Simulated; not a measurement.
# Ga4N4, r2SCAN with spin-orbit coupling: a self-consistent calculation at fixed positions

Program: an electronic-structure code (development build), plane waves with its own PAW datasets. The cell is a crystal's, with a point defect. It was generated, and needn't be a real material.

## Input

Lengths are in Å, energies in eV and positions fractional. Keys for the starting density, mixing and convergence are left out.

```yaml
crystal:
  lattice:
    - [4.999505, 2.814546, 0.053559]
    - [-1.65693, 2.797967, -0.075815]
    - [1.77651, 2.724605, 5.459766]
  atoms:
    - { symbol: Ga, position: [0.33459, 0.986566, 0.011084] }
    - { symbol: Ga, position: [0.8344, 0.516534, 0.996307] }
    - { symbol: "N", position: [0.415189, 0.730062, 0.515035] }
    - { symbol: Ga, position: [0.916139, 0.230326, 0.512965] }
    - { symbol: Ga, position: [0.144336, 0.809752, 0.371382] }
    - { symbol: "N", position: [0.647887, 0.309669, 0.36507] }
    - { symbol: "N", position: [0.216195, 0.556529, 0.877997] }
    - { symbol: "N", position: [0.731506, 0.078436, 0.875453] }
kpoints:
  mp_grid: { grid: [4, 6, 4], shift: [0.0, 0.5, 0.0] }
magnetization:
  noncollinear: true
  spin_orbit: true
scf:
  occupations: { method: fermi_dirac, width: 0.0202 }
hamiltonian:
  pseudopotentials: { kind: paw_fr }
  xc: r2scan
total_charge: 2
basis:
  ecutwfc: 500
```

## Result

- Free energy: -16697.6371 eV per cell, -2087.2046 eV per atom (its zero depends on the PAW datasets)
- Energy extrapolated to zero smearing: -16697.6337 eV per cell
- Valence electrons: 70
- k-points at the start of the run: 48
- Spin: spinor wavefunctions, with every site's spin moment under 0.01 μB

Electrons near each atom are the smooth valence density's integral over a sphere (radii in Å: Ga 1.40, N 1.02). The spheres may overlap, only waves up to 11 Å⁻¹ are summed, and the values aren't ionic charges.

| Atom | Electrons |
|---|---|
| Ga 1 | 12.51 |
| Ga 2 | 12.40 |
| N 3 | 4.20 |
| Ga 4 | 12.75 |
| Ga 5 | 13.05 |
| N 6 | 4.36 |
| N 7 | 4.58 |
| N 8 | 4.79 |

Long-wave Fourier components of the smooth valence density, as its integral over the cell times exp(-iG·r), in electrons:

| h k l | d, Å | Re | Im |
|---|---|---|---|
| 0 0 1 | 5.466 | 2.65 | -4.41 |
| 1 0 1 | 5.116 | -13.8 | -1.39 |
| 1 0 0 | 5.042 | 10.6 | -1.82 |
| 0 1 0 | 3.153 | 2.83 | 0.78 |
| 1 0 2 | 3.101 | 8.56 | 7.15 |
| 0 1 1 | 3.076 | 2.32 | 1.06 |
| 1 0 -1 | 3.051 | -3.14 | 1.94 |
| 2 0 1 | 2.868 | -24.3 | 10.2 |
| 1 -1 0 | 2.853 | -23.0 | -9.23 |
| 1 1 1 | 2.801 | -23.9 | -9.89 |
| 0 0 2 | 2.733 | 27.7 | 15.1 |
| 1 -1 1 | 2.581 | -13.9 | -12.5 |
| 2 0 2 | 2.558 | 12.1 | 15.8 |
| 1 1 0 | 2.524 | 10.1 | -14.2 |

This state isn't known to be the ground state.
